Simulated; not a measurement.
# O6Ba2SbBi, r2SCAN: a self-consistent calculation at fixed positions

Program: an electronic-structure code (development build), plane waves with its own PAW datasets. The cell is disordered. It was generated, and needn't be a real material.

## Input

Lengths are in Å, energies in eV and positions fractional. Keys for the starting density, mixing and convergence are left out.

```yaml
crystal:
  lattice:
    - [5.729161, -0.908252, -0.057216]
    - [-0.344866, 4.749408, 0.468866]
    - [-0.562264, -0.034674, 6.538365]
  atoms:
    - { symbol: O, position: [0.139331, 0.47837, 0.096387] }
    - { symbol: O, position: [0.574005, 0.692749, 0.936794] }
    - { symbol: O, position: [0.851397, 0.524707, 0.532893] }
    - { symbol: O, position: [0.306565, 0.417289, 0.898587] }
    - { symbol: O, position: [0.699728, 0.880509, 0.704995] }
    - { symbol: O, position: [0.417674, 0.111416, 0.024294] }
    - { symbol: Ba, position: [0.953004, 0.910683, 0.206864] }
    - { symbol: Ba, position: [0.36643, 0.486333, 0.484939] }
    - { symbol: Sb, position: [0.095288, 0.853671, 0.738272] }
    - { symbol: Bi, position: [0.754333, 0.335469, 0.854045] }
kpoints:
  mp_grid: { grid: [3, 4, 3], shift: [0.5, 0.0, 0.0] }
magnetization:
  spin_polarized: false
scf:
  occupations: { method: fermi_dirac, width: 0.0506 }
  lower_state_search: "off"
hamiltonian:
  pseudopotentials: { kind: paw }
  xc: r2scan
basis:
  ecutwfc: 500
```

## Result

- Free energy: -34239.0018 eV per cell, -3423.9002 eV per atom (its zero depends on the PAW datasets)
- Energy extrapolated to zero smearing: -34238.9726 eV per cell
- Valence electrons: 86
- k-points at the start of the run: 19
- Spin: not polarised

Electrons near each atom are the smooth valence density's integral over a sphere (radii in Å: O 0.95, Ba 1.40, Sb 1.40, Bi 1.40). The spheres may overlap, only waves up to 11 Å⁻¹ are summed, and the values aren't ionic charges.

| Atom | Electrons |
|---|---|
| O 1 | 5.52 |
| O 2 | 5.45 |
| O 3 | 5.61 |
| O 4 | 5.38 |
| O 5 | 5.53 |
| O 6 | 5.46 |
| Ba 7 | 7.41 |
| Ba 8 | 7.40 |
| Sb 9 | 13.08 |
| Bi 10 | 12.76 |

Long-wave Fourier components of the smooth valence density, as the integral over the cell of the density times exp(-iG·r), in electrons:

| h k l | d, Å | Re | Im |
|---|---|---|---|
| 0 0 1 | 6.513 | 14.1 | 23.1 |
| 1 0 0 | 5.633 | 6.30 | 1.82 |
| 0 1 0 | 4.645 | -8.51 | 5.20 |
| 1 0 -1 | 4.425 | 1.98 | -1.18 |
| 1 0 1 | 4.114 | -12.6 | -2.23 |
| 1 -1 0 | 4.048 | 3.35 | -7.36 |
| 0 1 1 | 3.933 | -2.69 | -7.36 |
| 0 1 -1 | 3.647 | 4.95 | -8.11 |
| 1 -1 -1 | 3.644 | -11.2 | 5.72 |
| 1 -1 1 | 3.264 | 4.73 | -0.66 |
| 0 0 2 | 3.256 | 0.21 | 2.67 |
| 1 1 0 | 3.249 | 4.26 | 7.19 |
| 1 1 1 | 2.923 | 1.01 | 9.28 |
| 1 0 -2 | 2.914 | -8.99 | 5.20 |

This state isn't known to be the ground state.
